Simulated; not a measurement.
# Yb2Ir4, r2SCAN: a self-consistent calculation at fixed positions

Program: an electronic-structure code (development build), plane waves with its own PAW datasets. The cell matches entry 1523888 of the Crystallography Open Database, at 0.994 times its volume per atom.

## Input

Lengths are in Å, energies in eV and positions fractional. Keys for the starting density, mixing and convergence are left out.

```yaml
crystal:
  lattice:
    - [0.0, 3.72793925, 3.72793925]
    - [3.72793925, 0.0, 3.72793925]
    - [3.72793925, 3.72793925, 0.0]
  atoms:
    - { symbol: Yb, position: [0.0, 0.0, 0.0], spin: 1.0 }
    - { symbol: Yb, position: [0.25, 0.25, 0.25], spin: -1.0 }
    - { symbol: Ir, position: [0.625, 0.625, 0.625], spin: 1.0 }
    - { symbol: Ir, position: [0.125, 0.625, 0.625], spin: -1.0 }
    - { symbol: Ir, position: [0.625, 0.625, 0.125], spin: 1.0 }
    - { symbol: Ir, position: [0.625, 0.125, 0.625], spin: -1.0 }
kpoints:
  mp_grid: { grid: [4, 4, 4], shift: [0.0, 0.0, 0.0] }
magnetization:
  spin_polarized: true
scf:
  occupations: { method: fermi_dirac }
hamiltonian:
  pseudopotentials: { kind: paw }
  xc: r2scan
basis:
  ecutwfc: 500
```

## Result

- Free energy: -75411.0722 eV per cell, -12568.5120 eV per atom (its zero depends on the PAW datasets)
- Energy extrapolated to zero smearing: -75410.9282 eV per cell
- Valence electrons: 116
- k-points at the start of the run: 36 (the crystal's symmetry wasn't imposed)
- Spin: collinear
- Total spin moment of the cell: about 0.0 μB

Electrons near each atom are the smooth valence density's integral over a sphere (radii in Å: Yb 1.40, Ir 1.40). The spheres may overlap, only waves up to 11 Å⁻¹ are summed, and the values aren't ionic charges. The spin moments are the program's own, from other spheres that don't overlap.

| Atom | Electrons | Spin moment, μB |
|---|---|---|
| Yb 1 | 22.13 | 0.41 |
| Yb 2 | 22.13 | -0.41 |
| Ir 3 | 16.25 | 0.00 |
| Ir 4 | 16.25 | 0.00 |
| Ir 5 | 16.25 | 0.00 |
| Ir 6 | 16.25 | 0.00 |

Long-wave Fourier components of the smooth valence density, as its integral over the cell times exp(-iG·r), in electrons:

| h k l | d, Å | Re | Im |
|---|---|---|---|
| 0 0 1 | 4.305 | 1.12 | -1.12 |
| 0 1 0 | 4.305 | 1.12 | -1.12 |
| 1 0 0 | 4.305 | 1.12 | -1.12 |
| 1 1 1 | 4.305 | 1.12 | 1.12 |
| 1 2 1 | 2.636 | 30.0 | 0.00 |
| 2 1 1 | 2.636 | 30.0 | 0.00 |
| 0 1 -1 | 2.636 | 30.0 | 0.00 |
| 1 0 -1 | 2.636 | 30.0 | 0.00 |
| 1 1 2 | 2.636 | 30.0 | 0.00 |
| 1 -1 0 | 2.636 | 30.0 | 0.00 |
| 0 1 2 | 2.248 | 23.2 | 23.2 |
| 0 2 1 | 2.248 | 23.2 | 23.2 |
| 1 0 2 | 2.248 | 23.2 | 23.2 |
| 1 1 -1 | 2.248 | 23.2 | -23.1 |

This state isn't known to be the ground state.
